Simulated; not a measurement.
# Na2Al2H8, revPBE: a self-consistent calculation at fixed positions

Program: an electronic-structure code (development build), plane waves with its own PAW datasets. The cell is strained, with displaced atoms. It was generated, and needn't be a real material.

## Input

Lengths are in Å, energies in eV and positions fractional. Keys for the starting density, mixing and convergence are left out.

```yaml
crystal:
  lattice:
    - [-0.001239, 4.893676, 0.036406]
    - [4.853, -0.001239, -0.001806]
    - [2.427854, 2.406421, -5.285043]
  atoms:
    - { symbol: Na, position: [0.404949, 0.132964, 0.716308] }
    - { symbol: Na, position: [0.622899, 0.890648, 0.259516] }
    - { symbol: Al, position: [0.89669, 0.627102, 0.741199] }
    - { symbol: Al, position: [0.124485, 0.349603, 0.264422] }
    - { symbol: H, position: [0.613719, 0.316881, 0.917104] }
    - { symbol: H, position: [0.848691, 0.401752, 0.404804] }
    - { symbol: H, position: [0.981059, 0.809137, 0.913236] }
    - { symbol: H, position: [0.250687, 0.139647, 0.442298] }
    - { symbol: H, position: [0.362856, 0.688485, 0.111119] }
    - { symbol: H, position: [0.16897, 0.572096, 0.568235] }
    - { symbol: H, position: [0.046211, 0.211067, 0.066257] }
    - { symbol: H, position: [0.718291, 0.869429, 0.552474] }
kpoints:
  mp_grid: { grid: [4, 4, 4], shift: [0.0, 0.0, 0.0] }
magnetization:
  spin_polarized: false
scf:
  occupations: { method: gaussian, width: 0.0476 }
  lower_state_search: "off"
hamiltonian:
  pseudopotentials: { kind: paw }
  xc: revpbe
basis:
  ecutwfc: 420
```

## Result

- Free energy: -4183.7025 eV per cell, -348.6419 eV per atom (its zero depends on the PAW datasets)
- Energy extrapolated to zero smearing: -4183.7025 eV per cell
- Valence electrons: 32
- k-points at the start of the run: 36
- Spin: not polarised

Electrons near each atom are the smooth valence density's integral over a sphere (radii in Å: Na 1.40, Al 1.40, H 0.66). The spheres may overlap, only waves up to 11 Å⁻¹ are summed, and the values aren't ionic charges.

| Atom | Electrons |
|---|---|
| Na 1 | 8.29 |
| Na 2 | 8.30 |
| Al 3 | 2.34 |
| Al 4 | 2.68 |
| H 5 | 0.69 |
| H 6 | 0.81 |
| H 7 | 0.66 |
| H 8 | 0.76 |
| H 9 | 0.69 |
| H 10 | 0.77 |
| H 11 | 0.67 |
| H 12 | 0.69 |

Long-wave Fourier components of the smooth valence density, as the integral over the cell of the density times exp(-iG·r), in electrons:

| h k l | d, Å | Re | Im |
|---|---|---|---|
| 0 0 1 | 5.302 | -2.57 | -0.38 |
| 1 0 0 | 4.468 | -8.30 | 0.58 |
| 1 0 1 | 4.418 | 8.18 | -0.07 |
| 0 1 1 | 4.414 | 6.28 | 0.09 |
| 0 1 0 | 4.412 | 8.64 | -1.11 |
| 1 -1 0 | 3.447 | -1.94 | 0.33 |
| 1 1 1 | 3.445 | 1.21 | -0.03 |
| 1 -1 -1 | 2.904 | -13.7 | 0.60 |
| 1 1 0 | 2.902 | -13.4 | 2.03 |
| 1 0 -1 | 2.886 | -5.82 | 1.11 |
| 1 1 2 | 2.876 | 13.3 | 0.04 |
| 1 -1 1 | 2.875 | 14.9 | 0.55 |
| 0 1 2 | 2.858 | -9.20 | -1.15 |
| 0 1 -1 | 2.856 | -8.70 | 1.39 |

This state isn't known to be the ground state.
